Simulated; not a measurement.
# Cs2Ga14, r2SCAN: a self-consistent calculation at fixed positions

Program: an electronic-structure code (development build), plane waves with its own PAW datasets. The cell is a known structure type with other elements put in, at an estimated volume, with no exact symmetry. It was generated, and needn't be a real material.

## Input

Lengths are in Å, energies in eV and positions fractional. Keys for the starting density, mixing and convergence are left out.

```yaml
crystal:
  lattice:
    - [6.82116911, -0.03053375, 0.01273181]
    - [-3.43702792, 5.94666012, 0.02248603]
    - [-3.40103494, 2.04044538, 9.86724766]
  atoms:
    - { symbol: Cs, position: [0.1712, 0.795997, 0.586746] }
    - { symbol: Cs, position: [0.813103, 0.19274, 0.423191] }
    - { symbol: Ga, position: [0.179473, 0.802127, 0.956939] }
    - { symbol: Ga, position: [0.175165, 0.389386, 0.934245] }
    - { symbol: Ga, position: [0.564509, 0.763599, 0.988642] }
    - { symbol: Ga, position: [0.866438, 0.221555, 0.042496] }
    - { symbol: Ga, position: [0.424542, 0.146934, 0.071025] }
    - { symbol: Ga, position: [0.809819, 0.570379, 0.051131] }
    - { symbol: Ga, position: [0.429501, 0.539482, 0.401964] }
    - { symbol: Ga, position: [0.528937, 0.434911, 0.655432] }
    - { symbol: Ga, position: [0.231552, 0.765159, 0.211933] }
    - { symbol: Ga, position: [0.236612, 0.240353, 0.223219] }
    - { symbol: Ga, position: [0.713884, 0.722048, 0.222241] }
    - { symbol: Ga, position: [0.794935, 0.223255, 0.767075] }
    - { symbol: Ga, position: [0.184722, 0.231548, 0.775143] }
    - { symbol: Ga, position: [0.767015, 0.753085, 0.766706] }
kpoints:
  mp_grid: { grid: [3, 3, 2], shift: [0.5, 0.5, 0.5] }
magnetization:
  spin_polarized: false
scf:
  occupations: { method: fermi_dirac }
  lower_state_search: "off"
hamiltonian:
  pseudopotentials: { kind: paw }
  xc: r2scan
basis:
  ecutwfc: 500
```

## Result

- Free energy: -64435.4145 eV per cell, -4027.2134 eV per atom (its zero depends on the PAW datasets)
- Energy extrapolated to zero smearing: -64435.3614 eV per cell
- Valence electrons: 200
- k-points at the start of the run: 9
- Spin: not polarised

Electrons near each atom are the smooth valence density's integral over a sphere (radii in Å: Cs 1.40, Ga 1.40). The spheres may overlap, only waves up to 11 Å⁻¹ are summed, and the values aren't ionic charges.

| Atom | Electrons |
|---|---|
| Cs 1 | 6.70 |
| Cs 2 | 6.69 |
| Ga 3 | 12.06 |
| Ga 4 | 12.29 |
| Ga 5 | 12.13 |
| Ga 6 | 12.06 |
| Ga 7 | 12.00 |
| Ga 8 | 12.12 |
| Ga 9 | 11.94 |
| Ga 10 | 12.10 |
| Ga 11 | 12.00 |
| Ga 12 | 11.84 |
| Ga 13 | 11.89 |
| Ga 14 | 11.97 |
| Ga 15 | 12.08 |
| Ga 16 | 11.87 |

Long-wave Fourier components of the smooth valence density, as its integral over the cell times exp(-iG·r), in electrons:

| h k l | d, Å | Re | Im |
|---|---|---|---|
| 0 0 1 | 9.864 | 51.8 | 0.60 |
| 1 -1 -1 | 5.822 | -7.40 | -5.25 |
| 0 1 0 | 5.804 | -20.1 | -2.19 |
| 1 0 0 | 5.786 | -6.33 | -4.42 |
| 0 1 1 | 5.524 | 22.4 | 0.47 |
| 1 -1 0 | 5.506 | 23.0 | 6.94 |
| 1 0 -1 | 5.457 | 24.9 | -10.6 |
| 0 0 2 | 4.932 | -4.42 | -10.1 |
| 1 -1 -2 | 4.633 | 2.48 | -0.98 |
| 1 0 1 | 4.626 | 0.08 | 8.76 |
| 0 1 -1 | 4.606 | -8.48 | 3.21 |
| 0 1 2 | 4.210 | -5.93 | 2.44 |
| 1 -1 1 | 4.188 | -16.3 | 3.40 |
| 1 0 -2 | 4.158 | -14.0 | -9.93 |

This state isn't known to be the ground state.
